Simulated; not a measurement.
# Fe7Si6, RPBE: a self-consistent calculation at fixed positions

Program: an electronic-structure code (development build), plane waves with its own PAW datasets. The cell is a slab in vacuum. It was generated, and needn't be a real material.

## Input

Lengths are in Å, energies in eV and positions fractional. Keys for the starting density, mixing and convergence are left out.

```yaml
crystal:
  lattice:
    - [9.239607, 0.0, 0.0]
    - [-1.27368, 4.670401, 0.0]
    - [0.0, 0.0, 20.79255583]
  atoms:
    - { symbol: Fe, position: [0.05526, 0.582595, 0.56749215], spin: 4.0 }
    - { symbol: Fe, position: [0.84759, 0.239513, 0.55444209], spin: -4.0 }
    - { symbol: Fe, position: [0.821048, 0.765193, 0.5550234], spin: 4.0 }
    - { symbol: Fe, position: [0.793703, 0.968433, 0.46495635], spin: -4.0 }
    - { symbol: Fe, position: [0.278127, 0.74626, 0.48558234], spin: 4.0 }
    - { symbol: Fe, position: [0.298302, 0.435848, 0.59119985], spin: -4.0 }
    - { symbol: Fe, position: [0.29384, 0.980571, 0.58619], spin: 4.0 }
    - { symbol: Si, position: [0.542289, 0.817562, 0.54181555], spin: 0.0 }
    - { symbol: Si, position: [0.495621, 0.797579, 0.40880015], spin: 0.0 }
    - { symbol: Si, position: [0.076198, 0.151028, 0.50449384], spin: 0.0 }
    - { symbol: Si, position: [0.974246, 0.553693, 0.43596174], spin: 0.0 }
    - { symbol: Si, position: [0.388238, 0.22332, 0.49244861], spin: 0.0 }
    - { symbol: Si, position: [0.661846, 0.413797, 0.45772695], spin: 0.0 }
kpoints:
  mp_grid: { grid: [2, 4, 1], shift: [0.5, 0.0, 0.0] }
magnetization:
  spin_polarized: true
scf:
  occupations: { method: fermi_dirac }
hamiltonian:
  pseudopotentials: { kind: paw }
  xc: rpbe
efield:
  axis: 3
  dipole_correction: true
  amplitude: -0.142
basis:
  ecutwfc: 420
```

## Result

- Free energy: -35218.9415 eV per cell, -2709.1493 eV per atom (its zero depends on the PAW datasets)
- Energy extrapolated to zero smearing: -35218.7279 eV per cell
- Valence electrons: 136
- k-points at the start of the run: 4
- Spin: collinear
- Total spin moment of the cell: about -2.4 μB

Electrons near each atom are the smooth valence density's integral over a sphere (radii in Å: Fe 1.40, Si 1.40). The spheres may overlap, only waves up to 11 Å⁻¹ are summed, and the values aren't ionic charges. The spin moments are the program's own, from other spheres that don't overlap.

| Atom | Electrons | Spin moment, μB |
|---|---|---|
| Fe 1 | 15.65 | -2.27 |
| Fe 2 | 15.86 | -2.40 |
| Fe 3 | 15.72 | -2.45 |
| Fe 4 | 15.71 | -2.25 |
| Fe 5 | 15.66 | 2.09 |
| Fe 6 | 15.53 | 2.52 |
| Fe 7 | 15.73 | 2.40 |
| Si 8 | 3.04 | -0.03 |
| Si 9 | 2.85 | -0.03 |
| Si 10 | 3.15 | 0.04 |
| Si 11 | 2.84 | 0.06 |
| Si 12 | 3.40 | -0.05 |
| Si 13 | 3.05 | 0.06 |

Long-wave Fourier components of the smooth valence density, as its integral over the cell times exp(-iG·r), in electrons:

| h k l | d, Å | Re | Im |
|---|---|---|---|
| 0 0 1 | 20.793 | -125 | 25.4 |
| 0 0 2 | 10.396 | 94.3 | -43.7 |
| 1 0 0 | 8.914 | 17.8 | -8.07 |
| 1 0 1 | 8.193 | -6.13 | 11.3 |
| 1 0 -1 | 8.193 | -28.4 | -1.00 |
| 0 0 3 | 6.931 | -54.1 | 50.0 |
| 1 0 2 | 6.767 | -2.25 | -9.20 |
| 1 0 -2 | 6.767 | 32.9 | 13.6 |
| 1 0 3 | 5.472 | 5.12 | 4.73 |
| 1 0 -3 | 5.472 | -28.4 | -25.7 |
| 0 0 4 | 5.198 | 14.8 | -43.5 |
| 1 -1 0 | 4.673 | -14.7 | 14.4 |
| 0 1 0 | 4.670 | 3.73 | 19.1 |
| 1 -1 1 | 4.559 | 16.9 | -15.6 |

This state isn't known to be the ground state.
